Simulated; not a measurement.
# Li8Pb3SeAg4, PBE: a self-consistent calculation at fixed positions

Program: an electronic-structure code (development build), plane waves with its own PAW datasets. The cell is a crystal's, with a point defect. It was generated, and needn't be a real material.

## Input

Lengths are in Å, energies in eV and positions fractional. Keys for the starting density, mixing and convergence are left out.

```yaml
crystal:
  lattice:
    - [-6.641393, 0.090422, 0.024527]
    - [-0.024527, 0.015752, 6.733901]
    - [3.218011, 6.38796, 3.370438]
  atoms:
    - { symbol: Li, position: [0.888255, 0.142287, 0.243762] }
    - { symbol: Li, position: [0.384717, 0.613923, 0.263782] }
    - { symbol: Li, position: [0.639924, 0.86745, 0.745157] }
    - { symbol: Li, position: [0.127903, 0.373272, 0.741792] }
    - { symbol: Pb, position: [0.985206, 0.018335, 0.991681] }
    - { symbol: Pb, position: [0.507815, 0.502513, 0.013629] }
    - { symbol: Se, position: [0.76404, 0.735193, 0.518849] }
    - { symbol: Pb, position: [0.233131, 0.25546, 0.473979] }
    - { symbol: Ag, position: [0.596825, 0.371612, 0.73853] }
    - { symbol: Ag, position: [0.122146, 0.875112, 0.736667] }
    - { symbol: Ag, position: [0.883984, 0.632062, 0.25213] }
    - { symbol: Ag, position: [0.392776, 0.105236, 0.279131] }
    - { symbol: Li, position: [0.755047, 0.232628, 0.504084] }
    - { symbol: Li, position: [0.228756, 0.754063, 0.489602] }
    - { symbol: Li, position: [0.984684, 0.535452, 0.998548] }
    - { symbol: Li, position: [0.501309, 0.005442, 0.001957] }
kpoints:
  mp_grid: { grid: [3, 3, 3], shift: [0.0, 0.0, 0.0] }
magnetization:
  spin_polarized: true
scf:
  occupations: { method: methfessel_paxton, width: 0.0782 }
hamiltonian:
  pseudopotentials: { kind: paw }
  xc: pbe
total_charge: 1
basis:
  ecutwfc: 420
```

## Result

- Free energy: -73202.2941 eV per cell, -4575.1434 eV per atom (its zero depends on the PAW datasets)
- Energy extrapolated to zero smearing: -73202.2940 eV per cell
- Valence electrons: 157
- k-points at the start of the run: 14
- Spin: collinear, with every site's spin moment under 0.01 μB

Electrons near each atom are the smooth valence density's integral over a sphere (radii in Å: Li 1.40, Pb 1.40, Se 1.40, Ag 1.40). The spheres may overlap, only waves up to 11 Å⁻¹ are summed, and the values aren't ionic charges.

| Atom | Electrons |
|---|---|
| Li 1 | 2.72 |
| Li 2 | 2.64 |
| Li 3 | 2.66 |
| Li 4 | 2.62 |
| Pb 5 | 12.11 |
| Pb 6 | 12.10 |
| Se 7 | 14.89 |
| Pb 8 | 12.19 |
| Ag 9 | 18.05 |
| Ag 10 | 18.06 |
| Ag 11 | 18.09 |
| Ag 12 | 18.07 |
| Li 13 | 2.61 |
| Li 14 | 2.63 |
| Li 15 | 2.62 |
| Li 16 | 2.56 |

Long-wave Fourier components of the smooth valence density, as its integral over the cell times exp(-iG·r), in electrons:

| h k l | d, Å | Re | Im |
|---|---|---|---|
| 0 0 1 | 6.423 | -8.67 | -0.54 |
| 0 1 1 | 5.976 | -1.91 | -1.59 |
| 1 0 0 | 5.966 | 0.73 | 3.24 |
| 0 1 0 | 5.953 | 0.42 | 3.43 |
| 1 0 -1 | 5.833 | 0.53 | 1.18 |
| 1 1 0 | 4.745 | -3.09 | 3.61 |
| 1 -1 -1 | 4.711 | -2.87 | 0.87 |
| 1 1 1 | 3.859 | 30.1 | 49.0 |
| 1 -1 0 | 3.829 | 31.2 | -49.7 |
| 1 1 -1 | 3.775 | 34.5 | -49.2 |
| 1 -1 -2 | 3.769 | 30.6 | 50.1 |
| 1 0 1 | 3.645 | -1.04 | 0.35 |
| 0 1 2 | 3.621 | 6.29 | 6.65 |
| 0 1 -1 | 3.606 | 0.14 | -2.58 |

This state isn't known to be the ground state.
